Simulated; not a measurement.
# N4Te2Ca4, r2SCAN0: a self-consistent calculation at fixed positions

Program: an electronic-structure code (development build), plane waves with its own PAW datasets. The cell is a known structure type with other elements put in, then strained and with its atoms displaced. It was generated, and needn't be a real material.

## Input

Lengths are in Å, energies in eV and positions fractional. Keys for the starting density, mixing and convergence are left out.

```yaml
crystal:
  lattice:
    - [4.765591, 2.81883, -0.027441]
    - [4.80465, -2.885504, -0.020851]
    - [1.691274, -0.002475, -7.844917]
  atoms:
    - { symbol: "N", position: [0.264667, 0.953968, 0.035981] }
    - { symbol: "N", position: [0.026334, 0.744871, 0.511363] }
    - { symbol: "N", position: [0.763408, 0.950203, 0.039241] }
    - { symbol: "N", position: [0.939893, 0.260543, 0.478831] }
    - { symbol: Te, position: [0.120902, 0.845538, 0.761601] }
    - { symbol: Te, position: [0.927518, 0.128084, 0.253677] }
    - { symbol: Ca, position: [0.490921, 0.199467, 0.657402] }
    - { symbol: Ca, position: [0.789494, 0.492739, 0.836944] }
    - { symbol: Ca, position: [0.505046, 0.766818, 0.331477] }
    - { symbol: Ca, position: [0.202397, 0.528827, 0.160646] }
kpoints:
  mp_grid: { grid: [2, 2, 1], shift: [0, 0, 0] }
magnetization:
  spin_polarized: false
scf:
  occupations: { method: fermi_dirac, width: 0.0126 }
hamiltonian:
  pseudopotentials: { kind: paw }
  xc: r2scan0
basis:
  ecutwfc: 500
```

## Result

The hybrid ran on the mesh above. Its free energy and density were then corrected to a 4×4×3 mesh, by adding the change that an r2SCAN run showed between the two meshes.

- Free energy: -22807.8187 eV per cell, -2280.7819 eV per atom (its zero depends on the PAW datasets)
- Valence electrons: 92
- k-points at the start of the run: 4
- Spin: not polarised

Electrons near each atom are the smooth valence density's integral over a sphere (radii in Å: N 1.02, Te 1.40, Ca 1.40). The spheres may overlap, only waves up to 11 Å⁻¹ are summed, and the values aren't ionic charges.

| Atom | Electrons |
|---|---|
| N 1 | 4.49 |
| N 2 | 4.47 |
| N 3 | 4.42 |
| N 4 | 4.60 |
| Te 5 | 14.05 |
| Te 6 | 14.16 |
| Ca 7 | 8.28 |
| Ca 8 | 8.27 |
| Ca 9 | 8.35 |
| Ca 10 | 8.37 |

Long-wave Fourier components of the smooth valence density, as its integral over the cell times exp(-iG·r), in electrons:

| h k l | d, Å | Re | Im |
|---|---|---|---|
| 0 0 1 | 7.836 | 0.57 | -2.84 |
| 0 1 0 | 4.899 | 12.1 | 5.51 |
| 1 0 0 | 4.838 | 18.3 | -2.30 |
| 1 1 0 | 4.672 | 19.6 | -1.86 |
| 1 1 1 | 4.458 | -7.98 | -1.30 |
| 0 1 1 | 4.378 | -5.85 | 1.85 |
| 1 0 1 | 4.344 | 4.33 | -3.81 |
| 0 1 -1 | 3.961 | 5.34 | 6.15 |
| 1 0 -1 | 3.922 | -1.66 | 0.70 |
| 0 0 2 | 3.918 | -19.2 | -1.75 |
| 1 1 -1 | 3.679 | 5.87 | 1.34 |
| 1 1 2 | 3.383 | 6.47 | 5.74 |
| 0 1 2 | 3.240 | -9.93 | -3.48 |
| 1 0 2 | 3.230 | -15.2 | 4.93 |

This state isn't known to be the ground state.
